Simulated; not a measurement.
# O6Mg2B2, r2SCAN: a self-consistent calculation at fixed positions

Program: an electronic-structure code (development build), plane waves with its own PAW datasets. The cell is a known structure type with other elements put in, then strained and with its atoms displaced. It was generated, and needn't be a real material.

## Input

Lengths are in Å, energies in eV and positions fractional. Keys for the starting density, mixing and convergence are left out.

```yaml
crystal:
  lattice:
    - [2.174624, 3.74252, 0.022597]
    - [-2.096947, 3.697673, 0.031706]
    - [-0.034504, -2.450423, 4.02402]
  atoms:
    - { symbol: O, position: [0.569067, 0.942042, 0.715649] }
    - { symbol: O, position: [0.224424, 0.537598, 0.710638] }
    - { symbol: O, position: [0.945819, 0.229827, 0.731082] }
    - { symbol: O, position: [0.423611, 0.05108, 0.249753] }
    - { symbol: O, position: [0.765551, 0.442543, 0.288283] }
    - { symbol: O, position: [0.065517, 0.783507, 0.261834] }
    - { symbol: Mg, position: [0.371142, 0.354317, 0.094187] }
    - { symbol: Mg, position: [0.626121, 0.629848, 0.913016] }
    - { symbol: B, position: [0.154285, 0.15506, 0.462439] }
    - { symbol: B, position: [0.830396, 0.858478, 0.533447] }
kpoints:
  mp_grid: { grid: [5, 5, 5], shift: [0.5, 0.5, 0.5] }
magnetization:
  spin_polarized: false
scf:
  occupations: { method: fermi_dirac, width: 0.0406 }
  lower_state_search: "off"
hamiltonian:
  pseudopotentials: { kind: paw }
  xc: r2scan
total_charge: 1
basis:
  ecutwfc: 500
```

## Result

- Free energy: -7583.0595 eV per cell, -758.3060 eV per atom (its zero depends on the PAW datasets)
- Energy extrapolated to zero smearing: -7583.0400 eV per cell
- Valence electrons: 61
- k-points at the start of the run: 63
- Spin: not polarised

Electrons near each atom are the smooth valence density's integral over a sphere (radii in Å: O 0.95, Mg 1.40, B 1.15). The spheres may overlap, only waves up to 11 Å⁻¹ are summed, and the values aren't ionic charges.

| Atom | Electrons |
|---|---|
| O 1 | 5.85 |
| O 2 | 5.84 |
| O 3 | 5.83 |
| O 4 | 5.90 |
| O 5 | 5.85 |
| O 6 | 5.80 |
| Mg 7 | 12.65 |
| Mg 8 | 11.98 |
| B 9 | 4.11 |
| B 10 | 3.78 |

Long-wave Fourier components of the smooth valence density, as its integral over the cell times exp(-iG·r), in electrons:

| h k l | d, Å | Re | Im |
|---|---|---|---|
| 0 0 1 | 4.042 | 5.79 | -0.54 |
| 1 0 0 | 3.575 | -7.66 | -0.54 |
| 1 1 -1 | 3.541 | -5.56 | 0.73 |
| 0 1 0 | 3.524 | -6.71 | -1.04 |
| 1 1 0 | 3.191 | -5.14 | -0.73 |
| 1 0 -1 | 3.177 | -5.37 | -0.99 |
| 0 1 -1 | 3.125 | -5.15 | 0.64 |
| 1 0 1 | 2.358 | -12.4 | 0.13 |
| 0 1 1 | 2.350 | -9.73 | -0.85 |
| 1 1 -2 | 2.333 | -13.0 | -2.50 |
| 2 1 -1 | 2.164 | 2.47 | 1.74 |
| 1 -1 0 | 2.135 | 4.27 | -0.32 |
| 1 2 -1 | 2.125 | 3.35 | 1.33 |
| 1 1 1 | 2.045 | 4.25 | -0.67 |

This state isn't known to be the ground state.
